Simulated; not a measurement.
# Li2Ti4O8, PBEsol: a self-consistent calculation at fixed positions

Program: an electronic-structure code (development build), plane waves with its own PAW datasets. The cell is a known structure type with other elements put in, at an estimated volume. It was generated, and needn't be a real material.

## Input

Lengths are in Å, energies in eV and positions fractional. Keys for the starting density, mixing and convergence are left out.

```yaml
crystal:
  lattice:
    - [0.0, 4.12676261, 4.12676261]
    - [4.12676261, 0.0, 4.12676261]
    - [4.12676261, 4.12676261, 0.0]
  atoms:
    - { symbol: Li, position: [0.125, 0.125, 0.125] }
    - { symbol: Li, position: [0.875, 0.875, 0.875] }
    - { symbol: Ti, position: [0.5, 0.5, 0.5] }
    - { symbol: Ti, position: [0.0, 0.5, 0.5] }
    - { symbol: Ti, position: [0.5, 0.5, 0.0] }
    - { symbol: Ti, position: [0.5, 0.0, 0.5] }
    - { symbol: O, position: [0.26122, 0.26122, 0.26122] }
    - { symbol: O, position: [0.28366, 0.73878, 0.73878] }
    - { symbol: O, position: [0.26122, 0.26122, 0.71634] }
    - { symbol: O, position: [0.73878, 0.28366, 0.73878] }
    - { symbol: O, position: [0.71634, 0.26122, 0.26122] }
    - { symbol: O, position: [0.73878, 0.73878, 0.73878] }
    - { symbol: O, position: [0.26122, 0.71634, 0.26122] }
    - { symbol: O, position: [0.73878, 0.73878, 0.28366] }
kpoints:
  mp_grid: { grid: [4, 4, 4], shift: [0.0, 0.0, 0.0] }
magnetization:
  spin_polarized: false
scf:
  occupations: { method: gaussian, width: 0.0776 }
  lower_state_search: "off"
hamiltonian:
  pseudopotentials: { kind: paw }
  xc: pbesol
basis:
  ecutwfc: 420
```

## Result

- Free energy: -14808.9350 eV per cell, -1057.7811 eV per atom (its zero depends on the PAW datasets)
- Energy extrapolated to zero smearing: -14808.9202 eV per cell
- Valence electrons: 102
- k-points at the start of the run: 8
- Spin: not polarised

Electrons near each atom are the smooth valence density's integral over a sphere (radii in Å: Li 1.40, Ti 1.40, O 0.95). The spheres may overlap, only waves up to 11 Å⁻¹ are summed, and the values aren't ionic charges.

| Atom | Electrons |
|---|---|
| Li 1 | 3.65 |
| Li 2 | 3.65 |
| Ti 3 | 12.08 |
| Ti 4 | 12.08 |
| Ti 5 | 12.08 |
| Ti 6 | 12.08 |
| O 7 | 5.77 |
| O 8 | 5.77 |
| O 9 | 5.77 |
| O 10 | 5.77 |
| O 11 | 5.77 |
| O 12 | 5.77 |
| O 13 | 5.77 |
| O 14 | 5.77 |

Long-wave Fourier components of the smooth valence density, as its integral over the cell times exp(-iG·r), in electrons:

| h k l | d, Å | Re | Im |
|---|---|---|---|
| 0 0 1 | 4.765 | -20.1 | 0.00 |
| 0 1 0 | 4.765 | -20.1 | 0.00 |
| 1 0 0 | 4.765 | -20.1 | 0.00 |
| 1 1 1 | 4.765 | 20.1 | 0.00 |
| 1 2 1 | 2.918 | -4.38 | 0.00 |
| 2 1 1 | 2.918 | -4.38 | 0.00 |
| 0 1 -1 | 2.918 | 4.38 | 0.00 |
| 1 0 -1 | 2.918 | 4.38 | 0.00 |
| 1 1 2 | 2.918 | -4.38 | 0.00 |
| 1 -1 0 | 2.918 | 4.38 | 0.00 |
| 1 2 2 | 2.489 | -13.6 | 0.00 |
| 2 1 2 | 2.489 | -13.6 | 0.00 |
| 0 1 2 | 2.489 | -13.6 | 0.00 |
| 0 2 1 | 2.489 | -13.6 | 0.00 |

This state isn't known to be the ground state.
